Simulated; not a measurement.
# CuCoP2O7, PBE: a self-consistent calculation at fixed positions

Program: an electronic-structure code (development build), plane waves with its own PAW datasets. The cell matches entry 4030618 of the Crystallography Open Database, at 1.009 times its volume per atom.

## Input

Lengths are in Å, energies in eV and positions fractional. Keys for the starting density, mixing and convergence are left out.

```yaml
crystal:
  lattice:
    - [1.715131, -4.167859, 0.0]
    - [2.62014, 2.084215, 4.14432]
    - [-2.597103, -2.083644, 4.14432]
  atoms:
    - { symbol: Cu, position: [0.7229, 0.9193, 0.5309] }
    - { symbol: Co, position: [0.7262, 0.2909, 0.905] }
    - { symbol: P, position: [0.312, 0.403, 0.425] }
    - { symbol: P, position: [0.134, 0.809, 0.019] }
    - { symbol: O, position: [0.005, 0.249, 0.598] }
    - { symbol: O, position: [0.481, 0.265, 0.261] }
    - { symbol: O, position: [0.507, 0.54, 0.583] }
    - { symbol: O, position: [0.222, 0.533, 0.15] }
    - { symbol: O, position: [0.447, 0.995, 0.846] }
    - { symbol: O, position: [0.963, 0.659, 0.87] }
    - { symbol: O, position: [0.94, 0.973, 0.145] }
kpoints:
  mp_grid: { grid: [4, 4, 4], shift: [0.5, 0.5, 0.5] }
magnetization:
  spin_polarized: false
scf:
  occupations: { method: fermi_dirac }
  lower_state_search: "off"
hamiltonian:
  pseudopotentials: { kind: paw }
  xc: pbe
basis:
  ecutwfc: 420
```

## Result

- Free energy: -17231.8144 eV per cell, -1566.5286 eV per atom (its zero depends on the PAW datasets)
- Energy extrapolated to zero smearing: -17231.6875 eV per cell
- Valence electrons: 88
- k-points at the start of the run: 32
- Spin: not polarised

Electrons near each atom are the smooth valence density's integral over a sphere (radii in Å: Cu 1.40, Co 1.39, P 1.39, O 0.95). The spheres may overlap, only waves up to 11 Å⁻¹ are summed, and the values aren't ionic charges.

| Atom | Electrons |
|---|---|
| Cu 1 | 18.47 |
| Co 2 | 16.66 |
| P 3 | 10.07 |
| P 4 | 9.69 |
| O 5 | 5.95 |
| O 6 | 6.00 |
| O 7 | 5.88 |
| O 8 | 5.97 |
| O 9 | 5.87 |
| O 10 | 5.98 |
| O 11 | 5.88 |

Long-wave Fourier components of the smooth valence density, as its integral over the cell times exp(-iG·r), in electrons:

| h k l | d, Å | Re | Im |
|---|---|---|---|
| 0 1 0 | 5.077 | 6.36 | -7.79 |
| 0 0 1 | 5.065 | -0.17 | 10.0 |
| 1 0 0 | 4.327 | -3.40 | 21.5 |
| 0 1 1 | 4.144 | -7.42 | -5.73 |
| 1 -1 0 | 3.724 | -3.62 | 9.16 |
| 1 0 1 | 3.724 | -6.41 | -6.53 |
| 0 1 -1 | 3.205 | -9.68 | -9.32 |
| 1 -1 1 | 3.010 | -20.6 | -35.8 |
| 1 1 1 | 2.995 | 26.5 | -4.75 |
| 1 -1 -1 | 2.990 | -22.8 | -12.9 |
| 1 1 0 | 2.984 | 4.86 | 18.9 |
| 1 0 -1 | 2.979 | 19.2 | -4.70 |
| 0 2 1 | 2.540 | -11.1 | -12.4 |
| 0 2 0 | 2.539 | 1.98 | 13.7 |

This state isn't known to be the ground state.
